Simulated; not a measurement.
# Ca4Si6Ag2, a composed functional: a self-consistent calculation at fixed positions

Program: an electronic-structure code (development build), plane waves with its own PAW datasets. The cell is a slab in vacuum. It was generated, and needn't be a real material.

## Input

Lengths are in Å, energies in eV and positions fractional. Keys for the starting density, mixing and convergence are left out.

```yaml
crystal:
  lattice:
    - [6.128011, 0.0, 0.0]
    - [3.168252, 8.04855, 0.0]
    - [0.0, 0.0, 17.855355]
  atoms:
    - { symbol: Ca, position: [0.5312, 0.702236, 0.305997] }
    - { symbol: Ca, position: [0.876476, 0.859138, 0.146189] }
    - { symbol: Ca, position: [0.519035, 0.213397, 0.303956] }
    - { symbol: Ca, position: [0.879487, 0.359415, 0.143035] }
    - { symbol: Si, position: [0.307623, 0.002749, 0.17263] }
    - { symbol: Si, position: [0.084864, 0.58241, 0.279203] }
    - { symbol: Si, position: [0.427994, 0.728809, 0.119353] }
    - { symbol: Si, position: [0.691131, 0.148242, 0.012145] }
    - { symbol: Si, position: [0.096743, 0.057802, 0.272643] }
    - { symbol: Si, position: [0.315781, 0.517319, 0.173211] }
    - { symbol: Ag, position: [0.433446, 0.216876, 0.120906] }
    - { symbol: Ag, position: [0.675826, 0.658179, 0.014908] }
kpoints:
  mp_grid: { grid: [3, 3, 1], shift: [0.0, 0.5, 0.0] }
magnetization:
  spin_polarized: false
scf:
  occupations: { method: fermi_dirac }
  lower_state_search: "off"
hamiltonian:
  pseudopotentials: { kind: paw }
  xc:
    exchange: { pbe: { weight: 1.0, kappa: 0.753, mu: 0.1818 } }
    correlation: lyp
basis:
  ecutwfc: 420
```

## Result

- Free energy: -26121.7025 eV per cell, -2176.8085 eV per atom (its zero depends on the PAW datasets)
- Energy extrapolated to zero smearing: -26121.5416 eV per cell
- Valence electrons: 102
- k-points at the start of the run: 5
- Spin: not polarised

Electrons near each atom are the smooth valence density's integral over a sphere (radii in Å: Ca 1.40, Si 1.40, Ag 1.40). The spheres may overlap, only waves up to 11 Å⁻¹ are summed, and the values aren't ionic charges.

| Atom | Electrons |
|---|---|
| Ca 1 | 8.33 |
| Ca 2 | 8.37 |
| Ca 3 | 8.30 |
| Ca 4 | 8.34 |
| Si 5 | 3.52 |
| Si 6 | 3.11 |
| Si 7 | 3.39 |
| Si 8 | 2.84 |
| Si 9 | 3.23 |
| Si 10 | 3.35 |
| Ag 11 | 18.23 |
| Ag 12 | 17.99 |

Long-wave Fourier components of the smooth valence density, as its integral over the cell times exp(-iG·r), in electrons:

| h k l | d, Å | Re | Im |
|---|---|---|---|
| 0 0 1 | 17.855 | 46.9 | -65.8 |
| 0 0 2 | 8.928 | -6.88 | -35.0 |
| 0 1 0 | 8.049 | -4.74 | -1.29 |
| 0 1 1 | 7.338 | -12.8 | 0.51 |
| 0 1 -1 | 7.338 | 2.81 | 2.92 |
| 0 1 2 | 5.978 | -18.7 | 8.26 |
| 0 1 -2 | 5.978 | 4.26 | 12.5 |
| 0 0 3 | 5.952 | 2.27 | -12.5 |
| 1 1 0 | 5.751 | -14.8 | -0.87 |
| 1 0 0 | 5.702 | -27.7 | 14.5 |
| 1 1 1 | 5.474 | -6.04 | 1.93 |
| 1 1 -1 | 5.474 | -19.2 | -10.1 |
| 1 0 1 | 5.432 | -11.4 | 31.1 |
| 1 0 -1 | 5.432 | -10.5 | 0.02 |

This state isn't known to be the ground state.
